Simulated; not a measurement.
# CuP, r2SCAN: a self-consistent calculation at fixed positions

Program: an electronic-structure code (development build), plane waves with its own PAW datasets. The cell is a known structure type with other elements put in, at an estimated volume. It was generated, and needn't be a real material.

## Input

Lengths are in Å, energies in eV and positions fractional. Keys for the starting density, mixing and convergence are left out.

```yaml
crystal:
  lattice:
    - [0.0, 2.46080274, 2.46080274]
    - [2.46080274, 0.0, 2.46080274]
    - [2.46080274, 2.46080274, 0.0]
  atoms:
    - { symbol: Cu, position: [0.0, 0.0, 0.0], spin: 2.0 }
    - { symbol: P, position: [0.5, 0.5, 0.5] }
kpoints:
  mp_grid: { grid: [6, 6, 6], shift: [0.0, 0.0, 0.0] }
magnetization:
  spin_polarized: true
scf:
  occupations: { method: fermi_dirac, width: 0.0863 }
hamiltonian:
  pseudopotentials: { kind: paw }
  xc: r2scan
basis:
  ecutwfc: 500
```

## Result

- Free energy: -7389.9516 eV per cell, -3694.9758 eV per atom (its zero depends on the PAW datasets)
- Energy extrapolated to zero smearing: -7389.9376 eV per cell
- Valence electrons: 24
- k-points at the start of the run: 16
- Spin: collinear, with every site's spin moment under 0.01 μB

Electrons near each atom are the smooth valence density's integral over a sphere (radii in Å: Cu 1.40, P 1.39). The spheres may overlap, only waves up to 11 Å⁻¹ are summed, and the values aren't ionic charges.

| Atom | Electrons |
|---|---|
| Cu 1 | 18.61 |
| P 2 | 4.57 |

Long-wave Fourier components of the smooth valence density, as its integral over the cell times exp(-iG·r), in electrons:

| h k l | d, Å | Re | Im |
|---|---|---|---|
| 0 0 1 | 2.841 | 12.6 | 0.00 |
| 0 1 0 | 2.841 | 12.6 | 0.00 |
| 1 0 0 | 2.841 | 12.6 | 0.00 |
| 1 1 1 | 2.841 | 12.6 | 0.00 |
| 0 1 1 | 2.461 | 14.1 | 0.00 |
| 1 0 1 | 2.461 | 14.1 | 0.00 |
| 1 1 0 | 2.461 | 14.1 | 0.00 |
| 0 1 -1 | 1.740 | 10.1 | 0.00 |
| 1 0 -1 | 1.740 | 10.1 | 0.00 |
| 1 1 2 | 1.740 | 10.1 | 0.00 |
| 1 -1 0 | 1.740 | 10.1 | 0.00 |
| 1 2 1 | 1.740 | 10.1 | 0.00 |
| 2 1 1 | 1.740 | 10.1 | 0.00 |
| 0 1 2 | 1.484 | 8.69 | 0.00 |

This state isn't known to be the ground state.
